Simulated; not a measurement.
# TbTi3, a composed functional: a self-consistent calculation at fixed positions

Program: an electronic-structure code (development build), plane waves with its own PAW datasets. The cell is a known structure type with other elements put in, at an estimated volume. It was generated, and needn't be a real material.

## Input

Lengths are in Å, energies in eV and positions fractional. Keys for the starting density, mixing and convergence are left out.

```yaml
crystal:
  lattice:
    - [4.061093, 0.0, 0.0]
    - [0.0, 4.061093, 0.0]
    - [0.0, 0.0, 4.061093]
  atoms:
    - { symbol: Tb, position: [0.0, 0.0, 0.0] }
    - { symbol: Ti, position: [0.0, 0.5, 0.5] }
    - { symbol: Ti, position: [0.5, 0.0, 0.5] }
    - { symbol: Ti, position: [0.5, 0.5, 0.0] }
kpoints:
  mp_grid: { grid: [5, 5, 5], shift: [0.5, 0.5, 0.5] }
magnetization:
  spin_polarized: false
scf:
  occupations: { method: fermi_dirac }
  lower_state_search: standard
hamiltonian:
  pseudopotentials: { kind: paw }
  xc: { exchange: r2scan, correlation: pbesol }
basis:
  ecutwfc: 500
```

## Result

- Free energy: -17484.5889 eV per cell, -4371.1472 eV per atom (its zero depends on the PAW datasets)
- Energy extrapolated to zero smearing: -17484.4986 eV per cell
- Valence electrons: 55
- k-points at the start of the run: 63 (the crystal's symmetry wasn't imposed)
- Spin: not polarised

Electrons near each atom are the smooth valence density's integral over a sphere (radii in Å: Tb 1.40, Ti 1.40). The spheres may overlap, only waves up to 11 Å⁻¹ are summed, and the values aren't ionic charges.

| Atom | Electrons |
|---|---|
| Tb 1 | 17.40 |
| Ti 2 | 11.11 |
| Ti 3 | 11.11 |
| Ti 4 | 11.11 |

Long-wave Fourier components of the smooth valence density, as its integral over the cell times exp(-iG·r), in electrons:

| h k l | d, Å | Re | Im |
|---|---|---|---|
| 0 0 1 | 4.061 | 5.17 | 0.00 |
| 0 1 0 | 4.061 | 5.17 | 0.00 |
| 1 0 0 | 4.061 | 5.17 | 0.00 |
| 0 1 1 | 2.872 | 4.19 | 0.00 |
| 0 1 -1 | 2.872 | 4.18 | 0.00 |
| 1 0 1 | 2.872 | 4.19 | 0.00 |
| 1 0 -1 | 2.872 | 4.18 | 0.00 |
| 1 1 0 | 2.872 | 4.19 | 0.00 |
| 1 -1 0 | 2.872 | 4.18 | 0.00 |
| 1 1 1 | 2.345 | 26.5 | 0.00 |
| 1 1 -1 | 2.345 | 26.5 | 0.00 |
| 1 -1 1 | 2.345 | 26.5 | 0.00 |
| 1 -1 -1 | 2.345 | 26.5 | 0.00 |
| 0 0 2 | 2.030 | 22.5 | 0.00 |

This state isn't known to be the ground state.
